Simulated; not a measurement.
# S6Tl3Co6, LDA: a self-consistent calculation at fixed positions

Program: an electronic-structure code (development build), plane waves with its own PAW datasets. The cell is a slab in vacuum. It was generated, and needn't be a real material.

## Input

Lengths are in Å, energies in eV and positions fractional. Keys for the starting density, mixing and convergence are left out.

```yaml
crystal:
  lattice:
    - [3.730586, 0.0, 0.0]
    - [-0.168666, 3.736958, 0.0]
    - [0.0, 0.0, 29.106564]
  atoms:
    - { symbol: S, position: [0.856094, 0.843221, 0.208869], spin: 0.0 }
    - { symbol: S, position: [0.39276, 0.365225, 0.442987], spin: 0.0 }
    - { symbol: S, position: [0.9395, 0.844145, 0.659073], spin: 0.0 }
    - { symbol: S, position: [0.749322, 0.818671, 0.065919], spin: 0.0 }
    - { symbol: S, position: [0.351714, 0.366097, 0.293595], spin: 0.0 }
    - { symbol: S, position: [0.918397, 0.888117, 0.522006], spin: 0.0 }
    - { symbol: Tl, position: [0.326285, 0.25611, 0.137669], spin: 0.0 }
    - { symbol: Tl, position: [0.86047, 0.890899, 0.373537], spin: 0.0 }
    - { symbol: Tl, position: [0.390042, 0.410792, 0.59301], spin: 0.0 }
    - { symbol: Co, position: [0.799771, 0.316177, 0.027944], spin: 3.0 }
    - { symbol: Co, position: [0.339253, 0.820565, 0.251328], spin: 3.0 }
    - { symbol: Co, position: [0.883327, 0.346631, 0.481675], spin: 3.0 }
    - { symbol: Co, position: [0.304706, 0.782216, 0.021177], spin: 3.0 }
    - { symbol: Co, position: [0.882712, 0.334491, 0.248994], spin: 3.0 }
    - { symbol: Co, position: [0.369384, 0.849642, 0.481016], spin: 3.0 }
kpoints:
  mp_grid: { grid: [5, 5, 1], shift: [0.5, 0.0, 0.0] }
magnetization:
  spin_polarized: true
scf:
  occupations: { method: fermi_dirac, width: 0.0116 }
hamiltonian:
  pseudopotentials: { kind: paw }
  xc: lda
basis:
  ecutwfc: 420
```

## Result

- Free energy: -69032.9926 eV per cell, -4602.1995 eV per atom (its zero depends on the PAW datasets)
- Energy extrapolated to zero smearing: -69032.9895 eV per cell
- Valence electrons: 177
- k-points at the start of the run: 13
- Spin: collinear
- Total spin moment of the cell: about 5.5 μB

Electrons near each atom are the smooth valence density's integral over a sphere (radii in Å: S 1.32, Tl 1.40, Co 1.39). The spheres may overlap, only waves up to 11 Å⁻¹ are summed, and the values aren't ionic charges. The spin moments are the program's own, from other spheres that don't overlap.

| Atom | Electrons | Spin moment, μB |
|---|---|---|
| S 1 | 5.58 | 0.03 |
| S 2 | 5.70 | 0.02 |
| S 3 | 4.83 | 0.42 |
| S 4 | 5.60 | -0.01 |
| S 5 | 5.54 | 0.04 |
| S 6 | 5.65 | 0.03 |
| Tl 7 | 11.16 | 0.01 |
| Tl 8 | 11.13 | 0.03 |
| Tl 9 | 11.15 | 0.01 |
| Co 10 | 16.75 | 0.67 |
| Co 11 | 17.20 | 0.71 |
| Co 12 | 17.38 | 0.58 |
| Co 13 | 16.58 | 1.20 |
| Co 14 | 17.17 | 0.77 |
| Co 15 | 17.39 | 0.62 |

Long-wave Fourier components of the smooth valence density, as the integral over the cell of the density times exp(-iG·r), in electrons:

| h k l | d, Å | Re | Im |
|---|---|---|---|
| 0 0 1 | 29.107 | -20.9 | -65.0 |
| 0 0 2 | 14.553 | 35.0 | -20.9 |
| 0 0 3 | 9.702 | -0.97 | 4.80 |
| 0 0 4 | 7.277 | 62.8 | -8.20 |
| 0 0 5 | 5.821 | 3.27 | -62.4 |
| 0 0 6 | 4.851 | 7.97 | -2.82 |
| 0 0 7 | 4.158 | -4.61 | -16.6 |
| 0 1 0 | 3.737 | -1.33 | -0.34 |
| 1 0 0 | 3.727 | 1.92 | -5.29 |
| 0 1 1 | 3.707 | -2.99 | -5.62 |
| 0 1 -1 | 3.707 | 1.01 | 2.49 |
| 1 0 1 | 3.697 | -4.00 | -3.05 |
| 1 0 -1 | 3.697 | -2.26 | 4.04 |
| 0 0 8 | 3.638 | 57.7 | -4.32 |

This state isn't known to be the ground state.
